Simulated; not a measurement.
# La4Si4, PBE: a self-consistent calculation at fixed positions

Program: an electronic-structure code (development build), plane waves with its own PAW datasets. The cell is a known structure type with other elements put in, at an estimated volume. It was generated, and needn't be a real material.

## Input

Lengths are in Å, energies in eV and positions fractional. Keys for the starting density, mixing and convergence are left out.

```yaml
crystal:
  lattice:
    - [8.10105, 0.0, 0.0]
    - [0.0, 3.919961, 0.0]
    - [0.0, 0.0, 5.845396]
  atoms:
    - { symbol: La, position: [0.1791, 0.25, 0.3857] }
    - { symbol: La, position: [0.3209, 0.75, 0.8857] }
    - { symbol: La, position: [0.6791, 0.25, 0.1143] }
    - { symbol: La, position: [0.8209, 0.75, 0.6143] }
    - { symbol: Si, position: [0.5371, 0.25, 0.6269] }
    - { symbol: Si, position: [0.9629, 0.75, 0.1269] }
    - { symbol: Si, position: [0.0371, 0.25, 0.8731] }
    - { symbol: Si, position: [0.4629, 0.75, 0.3731] }
kpoints:
  mp_grid: { grid: [3, 5, 3], shift: [0.0, 0.5, 0.0] }
magnetization:
  spin_polarized: false
scf:
  occupations: { method: fermi_dirac }
  lower_state_search: "off"
hamiltonian:
  pseudopotentials: { kind: paw }
  xc: pbe
basis:
  ecutwfc: 420
```

## Result

- Free energy: -27548.9996 eV per cell, -3443.6250 eV per atom (its zero depends on the PAW datasets)
- Energy extrapolated to zero smearing: -27548.8808 eV per cell
- Valence electrons: 60
- k-points at the start of the run: 12
- Spin: not polarised

Electrons near each atom are the smooth valence density's integral over a sphere (radii in Å: La 1.40, Si 1.40). The spheres may overlap, only waves up to 11 Å⁻¹ are summed, and the values aren't ionic charges.

| Atom | Electrons |
|---|---|
| La 1 | 8.34 |
| La 2 | 8.34 |
| La 3 | 8.34 |
| La 4 | 8.34 |
| Si 5 | 3.45 |
| Si 6 | 3.45 |
| Si 7 | 3.45 |
| Si 8 | 3.45 |

Long-wave Fourier components of the smooth valence density, as its integral over the cell times exp(-iG·r), in electrons:

| h k l | d, Å | Re | Im |
|---|---|---|---|
| 1 0 1 | 4.740 | -2.44 | 0.00 |
| 1 0 -1 | 4.740 | -2.44 | 0.00 |
| 2 0 0 | 4.051 | -8.03 | 0.00 |
| 2 0 1 | 3.329 | -7.85 | 0.00 |
| 2 0 -1 | 3.329 | 7.85 | 0.00 |
| 0 1 1 | 3.256 | -7.91 | 0.00 |
| 0 1 -1 | 3.256 | 7.91 | 0.00 |
| 1 1 1 | 3.021 | 10.2 | 0.00 |
| 1 1 -1 | 3.021 | 10.2 | 0.00 |
| 1 -1 1 | 3.021 | -10.2 | 0.00 |
| 1 -1 -1 | 3.021 | -10.2 | 0.00 |
| 0 0 2 | 2.923 | 1.63 | 0.00 |
| 2 1 0 | 2.817 | -12.7 | 0.00 |
| 2 -1 0 | 2.817 | 12.7 | 0.00 |

This state isn't known to be the ground state.
